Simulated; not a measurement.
# Tl2Bi2S7Y3, PBEsol: a self-consistent calculation at fixed positions

Program: an electronic-structure code (development build), plane waves with its own PAW datasets. The cell is a stack of two films. It was generated, and needn't be a real material.

## Input

Lengths are in Å, energies in eV and positions fractional. Keys for the starting density, mixing and convergence are left out.

```yaml
crystal:
  lattice:
    - [4.025363, 0.009505, -0.009029]
    - [2.004447, -3.481102, -0.004672]
    - [-0.056319, 0.001131, 25.319822]
  atoms:
    - { symbol: Tl, position: [0.154611, 0.380856, 0.262869] }
    - { symbol: Tl, position: [0.800861, 0.056831, 0.573078] }
    - { symbol: Bi, position: [0.797093, 0.050765, 0.111117] }
    - { symbol: Bi, position: [0.44623, 0.736251, 0.420315] }
    - { symbol: S, position: [0.112877, 0.400058, 0.044222] }
    - { symbol: S, position: [0.795586, 0.064093, 0.352633] }
    - { symbol: S, position: [0.468139, 0.726968, 0.174932] }
    - { symbol: S, position: [0.127799, 0.394457, 0.48409] }
    - { symbol: "Y", position: [0.52653, 0.606542, 0.6504] }
    - { symbol: "Y", position: [0.866423, 0.939466, 0.773586] }
    - { symbol: "Y", position: [0.192126, 0.253878, 0.894471] }
    - { symbol: S, position: [0.207356, 0.269954, 0.710408] }
    - { symbol: S, position: [0.542363, 0.595526, 0.830683] }
    - { symbol: S, position: [0.868875, 0.938058, 0.951459] }
kpoints:
  mp_grid: { grid: [5, 5, 1], shift: [0.0, 0.0, 0.5] }
magnetization:
  spin_polarized: false
scf:
  occupations: { method: cold, width: 0.0207 }
  lower_state_search: "off"
hamiltonian:
  pseudopotentials: { kind: paw }
  xc: pbesol
basis:
  ecutwfc: 420
```

## Result

- Free energy: -64667.6491 eV per cell, -4619.1178 eV per atom (its zero depends on the PAW datasets)
- Energy extrapolated to zero smearing: -64667.6490 eV per cell
- Valence electrons: 131
- k-points at the start of the run: 13
- Spin: not polarised

Electrons near each atom are the smooth valence density's integral over a sphere (radii in Å: Tl 1.40, Bi 1.40, S 1.32, Y 1.40). The spheres may overlap, only waves up to 11 Å⁻¹ are summed, and the values aren't ionic charges.

| Atom | Electrons |
|---|---|
| Tl 1 | 11.13 |
| Tl 2 | 11.28 |
| Bi 3 | 12.62 |
| Bi 4 | 12.62 |
| S 5 | 5.08 |
| S 6 | 5.15 |
| S 7 | 5.20 |
| S 8 | 5.18 |
| Y 9 | 8.97 |
| Y 10 | 8.93 |
| Y 11 | 8.87 |
| S 12 | 5.43 |
| S 13 | 5.48 |
| S 14 | 5.25 |

Long-wave Fourier components of the smooth valence density, as its integral over the cell times exp(-iG·r), in electrons:

| h k l | d, Å | Re | Im |
|---|---|---|---|
| 0 0 1 | 25.320 | -4.39 | 2.86 |
| 0 0 2 | 12.660 | -2.94 | -2.31 |
| 0 0 3 | 8.440 | -6.14 | -5.78 |
| 0 0 4 | 6.330 | -13.9 | 1.55 |
| 0 0 5 | 5.064 | -2.45 | -4.63 |
| 0 0 6 | 4.220 | -23.2 | 10.3 |
| 0 0 7 | 3.617 | 7.03 | 8.29 |
| 1 0 0 | 3.493 | 3.66 | 4.65 |
| 0 1 0 | 3.486 | 7.31 | -4.19 |
| 1 1 0 | 3.479 | 3.37 | 6.49 |
| 1 0 -1 | 3.462 | 16.0 | 0.80 |
| 1 0 1 | 3.459 | 6.16 | -0.28 |
| 0 1 -1 | 3.453 | 5.26 | -11.2 |
| 0 1 1 | 3.453 | 3.34 | -5.61 |

This state isn't known to be the ground state.
